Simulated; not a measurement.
# Ga2Ag2La2, r2SCAN: a self-consistent calculation at fixed positions

Program: an electronic-structure code (development build), plane waves with its own PAW datasets. The cell is a known structure type with other elements put in, at an estimated volume. It was generated, and needn't be a real material.

## Input

Lengths are in Å, energies in eV and positions fractional. Keys for the starting density, mixing and convergence are left out.

```yaml
crystal:
  lattice:
    - [2.300524, 3.984624, 0.0]
    - [-2.300524, 3.984624, 0.0]
    - [0.0, 0.0, 7.970257]
  atoms:
    - { symbol: Ga, position: [0.3333, 0.3334, 0.4582] }
    - { symbol: Ga, position: [0.6666, 0.6667, 0.9582] }
    - { symbol: Ag, position: [0.3333, 0.3334, 0.0014] }
    - { symbol: Ag, position: [0.6666, 0.6667, 0.5014] }
    - { symbol: La, position: [0.0, 0.0, 0.25] }
    - { symbol: La, position: [0.0, 0.0, 0.75] }
kpoints:
  mp_grid: { grid: [5, 5, 3], shift: [0.0, 0.0, 0.0] }
magnetization:
  spin_polarized: false
scf:
  occupations: { method: fermi_dirac }
  lower_state_search: "off"
hamiltonian:
  pseudopotentials: { kind: paw }
  xc: r2scan
basis:
  ecutwfc: 500
```

## Result

- Free energy: -35320.7085 eV per cell, -5886.7847 eV per atom (its zero depends on the PAW datasets)
- Energy extrapolated to zero smearing: -35320.5792 eV per cell
- Valence electrons: 86
- k-points at the start of the run: 24
- Spin: not polarised

Electrons near each atom are the smooth valence density's integral over a sphere (radii in Å: Ga 1.40, Ag 1.40, La 1.40). The spheres may overlap, only waves up to 11 Å⁻¹ are summed, and the values aren't ionic charges.

| Atom | Electrons |
|---|---|
| Ga 1 | 12.06 |
| Ga 2 | 12.06 |
| Ag 3 | 18.19 |
| Ag 4 | 18.19 |
| La 5 | 8.16 |
| La 6 | 8.16 |

Long-wave Fourier components of the smooth valence density, as its integral over the cell times exp(-iG·r), in electrons:

| h k l | d, Å | Re | Im |
|---|---|---|---|
| 0 0 2 | 3.985 | 36.2 | 10.0 |
| 0 1 0 | 3.985 | -13.7 | 0.01 |
| 1 0 0 | 3.985 | -13.7 | -0.01 |
| 1 1 0 | 3.985 | -13.6 | 0.00 |
| 0 1 1 | 3.564 | -4.75 | -7.80 |
| 0 1 -1 | 3.564 | 4.75 | -7.80 |
| 1 0 1 | 3.564 | -4.75 | -7.80 |
| 1 0 -1 | 3.564 | 4.75 | -7.80 |
| 1 1 1 | 3.564 | 4.75 | 7.80 |
| 1 1 -1 | 3.564 | -4.75 | 7.80 |
| 0 1 2 | 2.818 | -26.6 | -4.20 |
| 0 1 -2 | 2.818 | -26.6 | 4.22 |
| 1 0 2 | 2.818 | -26.6 | -4.22 |
| 1 0 -2 | 2.818 | -26.6 | 4.20 |

This state isn't known to be the ground state.
